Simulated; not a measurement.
# Y2Ge2Ti2, r2SCAN: a self-consistent calculation at fixed positions

Program: an electronic-structure code (development build), plane waves with its own PAW datasets. The cell is a slab in vacuum. It was generated, and needn't be a real material.

## Input

Lengths are in Å, energies in eV and positions fractional. Keys for the starting density, mixing and convergence are left out.

```yaml
crystal:
  lattice:
    - [5.90645, 0.0, 0.0]
    - [-0.010713, -7.87262, 0.0]
    - [0.0, 0.0, 18.54458491]
  atoms:
    - { symbol: "Y", position: [0.12416, 0.672038, 0.45861338] }
    - { symbol: "Y", position: [0.621523, 0.3289, 0.46031095] }
    - { symbol: Ge, position: [0.117604, 0.256451, 0.46926983] }
    - { symbol: Ge, position: [0.631279, 0.732853, 0.45835483] }
    - { symbol: Ti, position: [0.37751, 0.993994, 0.53629737], spin: 1.0 }
    - { symbol: Ti, position: [0.879102, 0.013645, 0.54164517], spin: 1.0 }
kpoints:
  mp_grid: { grid: [3, 3, 1], shift: [0.5, 0.5, 0.0] }
magnetization:
  spin_polarized: true
scf:
  occupations: { method: gaussian, width: 0.0114 }
hamiltonian:
  pseudopotentials: { kind: paw }
  xc: r2scan
efield:
  axis: 3
  dipole_correction: true
basis:
  ecutwfc: 500
```

## Result

- Free energy: -21329.6117 eV per cell, -3554.9353 eV per atom (its zero depends on the PAW datasets)
- Energy extrapolated to zero smearing: -21329.6117 eV per cell
- Valence electrons: 74
- k-points at the start of the run: 5
- Spin: collinear
- Total spin moment of the cell: about 6.0 μB

Electrons near each atom are the smooth valence density's integral over a sphere (radii in Å: Y 1.40, Ge 1.40, Ti 1.40). The spheres may overlap, only waves up to 11 Å⁻¹ are summed, and the values aren't ionic charges. The spin moments are the program's own, from other spheres that don't overlap.

| Atom | Electrons | Spin moment, μB |
|---|---|---|
| Y 1 | 8.68 | 0.23 |
| Y 2 | 8.69 | 0.21 |
| Ge 3 | 12.87 | -0.11 |
| Ge 4 | 12.81 | -0.12 |
| Ti 5 | 10.54 | 1.84 |
| Ti 6 | 10.55 | 1.70 |

Long-wave Fourier components of the smooth valence density, as the integral over the cell of the density times exp(-iG·r), in electrons:

| h k l | d, Å | Re | Im |
|---|---|---|---|
| 0 0 1 | 18.545 | -70.6 | -5.89 |
| 0 0 2 | 9.272 | 61.2 | 10.8 |
| 0 1 0 | 7.873 | 10.9 | -0.53 |
| 0 1 1 | 7.247 | -9.39 | 8.47 |
| 0 1 -1 | 7.247 | -11.6 | -6.99 |
| 0 0 3 | 6.181 | -48.0 | -14.3 |
| 0 1 2 | 6.001 | 7.38 | -15.6 |
| 0 1 -2 | 6.001 | 11.3 | 13.0 |
| 1 0 0 | 5.906 | 0.70 | 0.58 |
| 1 0 1 | 5.628 | -0.26 | 0.23 |
| 1 0 -1 | 5.628 | -1.24 | -1.00 |
| 1 0 2 | 4.982 | -0.01 | -1.23 |
| 1 0 -2 | 4.982 | 1.77 | 0.94 |
| 0 1 3 | 4.862 | -5.23 | 21.0 |

This state isn't known to be the ground state.
